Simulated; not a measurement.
# B2, r2SCAN: a self-consistent calculation at fixed positions

Program: an electronic-structure code (development build), plane waves with its own PAW datasets. The cell is a crystal's, with a point defect. It was generated, and needn't be a real material.

## Input

Lengths are in Å, energies in eV and positions fractional. Keys for the starting density, mixing and convergence are left out.

```yaml
crystal:
  lattice:
    - [3.022381, 0.027265, -0.024363]
    - [-1.487579, 2.619022, 0.059112]
    - [-0.024867, 0.055309, 3.2022]
  atoms:
    - { symbol: B, position: [0.29722, 0.698483, 0.481668] }
    - { symbol: B, position: [0.67174, 0.296041, 0.515281] }
kpoints:
  mp_grid: { grid: [7, 7, 6], shift: [0.5, 0.5, 0.0] }
magnetization:
  spin_polarized: false
scf:
  occupations: { method: gaussian, width: 0.0239 }
  lower_state_search: "off"
hamiltonian:
  pseudopotentials: { kind: paw }
  xc: r2scan
basis:
  ecutwfc: 500
```

## Result

- Free energy: -310.5346 eV per cell, -155.2673 eV per atom (its zero depends on the PAW datasets)
- Energy extrapolated to zero smearing: -310.5344 eV per cell
- Valence electrons: 6
- k-points at the start of the run: 148
- Spin: not polarised

Electrons near each atom are the smooth valence density's integral over a sphere (radii in Å: B 1.15). The spheres may overlap, only waves up to 11 Å⁻¹ are summed, and the values aren't ionic charges.

| Atom | Electrons |
|---|---|
| B 1 | 2.94 |
| B 2 | 2.94 |

Long-wave Fourier components of the smooth valence density, as its integral over the cell times exp(-iG·r), in electrons:

| h k l | d, Å | Re | Im |
|---|---|---|---|
| 0 0 1 | 3.200 | -3.05 | -0.03 |
| 1 0 0 | 2.642 | -0.70 | -0.07 |
| 0 1 0 | 2.631 | -0.50 | -0.01 |
| 1 -1 0 | 2.600 | -1.58 | -0.13 |
| 0 1 1 | 2.069 | 0.33 | 0.01 |
| 1 -1 -1 | 2.050 | 0.92 | 0.07 |
| 1 0 1 | 2.041 | 0.32 | 0.03 |
| 1 0 -1 | 2.034 | 0.44 | 0.04 |
| 0 1 -1 | 1.998 | 0.20 | 0.00 |
| 1 -1 1 | 1.988 | 0.93 | 0.08 |
| 0 0 2 | 1.600 | 0.70 | 0.01 |
| 1 1 0 | 1.529 | -0.37 | -0.04 |
| 2 -1 0 | 1.511 | 0.06 | 0.01 |
| 1 1 1 | 1.392 | 0.30 | 0.04 |

This state isn't known to be the ground state.
